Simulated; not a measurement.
# PbTiO3, a composed functional: a self-consistent calculation at fixed positions

Program: an electronic-structure code (development build), plane waves with its own PAW datasets. The cell matches entry 2107523 of the Crystallography Open Database, at 0.975 times its volume per atom.

## Input

Lengths are in Å, energies in eV and positions fractional. Keys for the starting density, mixing and convergence are left out.

```yaml
crystal:
  lattice:
    - [3.87903028, 0.0, 0.0]
    - [0.0, 3.87903028, 0.0]
    - [0.0, 0.0, 4.08985469]
  atoms:
    - { symbol: Pb, position: [0.0, 0.0, 0.0], spin: 0.0 }
    - { symbol: Ti, position: [0.5, 0.5, 0.5347], spin: 1.0 }
    - { symbol: O, position: [0.5, 0.5, 0.102], spin: 0.0 }
    - { symbol: O, position: [0.5, 0.0, 0.605], spin: 0.0 }
    - { symbol: O, position: [0.0, 0.5, 0.605], spin: 0.0 }
kpoints:
  mp_grid: { grid: [3, 3, 3], shift: [0, 0, 0] }
magnetization:
  spin_polarized: true
scf:
  occupations: { method: fermi_dirac }
hamiltonian:
  pseudopotentials: { kind: paw }
  xc: { exchange: pbe, correlation: pbe, exx: { coeff: 0.082 } }
basis:
  ecutwfc: 420
```

## Result

The hybrid ran on the mesh above. Its free energy and density were then corrected to a 5×5×5 mesh, by adding the change that a PBE run showed between the two meshes.

- Free energy: -16112.3229 eV per cell, -3222.4646 eV per atom (its zero depends on the PAW datasets)
- Valence electrons: 44
- k-points at the start of the run: 6
- Spin: collinear, with every site's spin moment under 0.01 μB

Electrons near each atom are the smooth valence density's integral over a sphere (radii in Å: Pb 1.40, Ti 1.40, O 0.95). The spheres may overlap, only waves up to 11 Å⁻¹ are summed, and the values aren't ionic charges.

| Atom | Electrons |
|---|---|
| Pb 1 | 11.84 |
| Ti 2 | 12.12 |
| O 3 | 5.72 |
| O 4 | 5.74 |
| O 5 | 5.74 |

Long-wave Fourier components of the smooth valence density, as its integral over the cell times exp(-iG·r), in electrons:

| h k l | d, Å | Re | Im |
|---|---|---|---|
| 0 0 1 | 4.090 | -3.01 | 5.09 |
| 0 1 0 | 3.879 | -4.33 | 0.00 |
| 1 0 0 | 3.879 | -4.33 | 0.00 |
| 0 1 1 | 2.814 | 10.2 | 1.11 |
| 0 1 -1 | 2.814 | 10.2 | -1.11 |
| 1 0 1 | 2.814 | 10.2 | 1.11 |
| 1 0 -1 | 2.814 | 10.2 | -1.11 |
| 1 1 0 | 2.743 | 9.16 | 0.00 |
| 1 -1 0 | 2.743 | 9.16 | 0.00 |
| 1 1 1 | 2.278 | 8.40 | -5.38 |
| 1 1 -1 | 2.278 | 8.40 | 5.38 |
| 1 -1 1 | 2.278 | 8.40 | -5.38 |
| 1 -1 -1 | 2.278 | 8.40 | 5.38 |
| 0 0 2 | 2.045 | 11.3 | -11.2 |

This state isn't known to be the ground state.
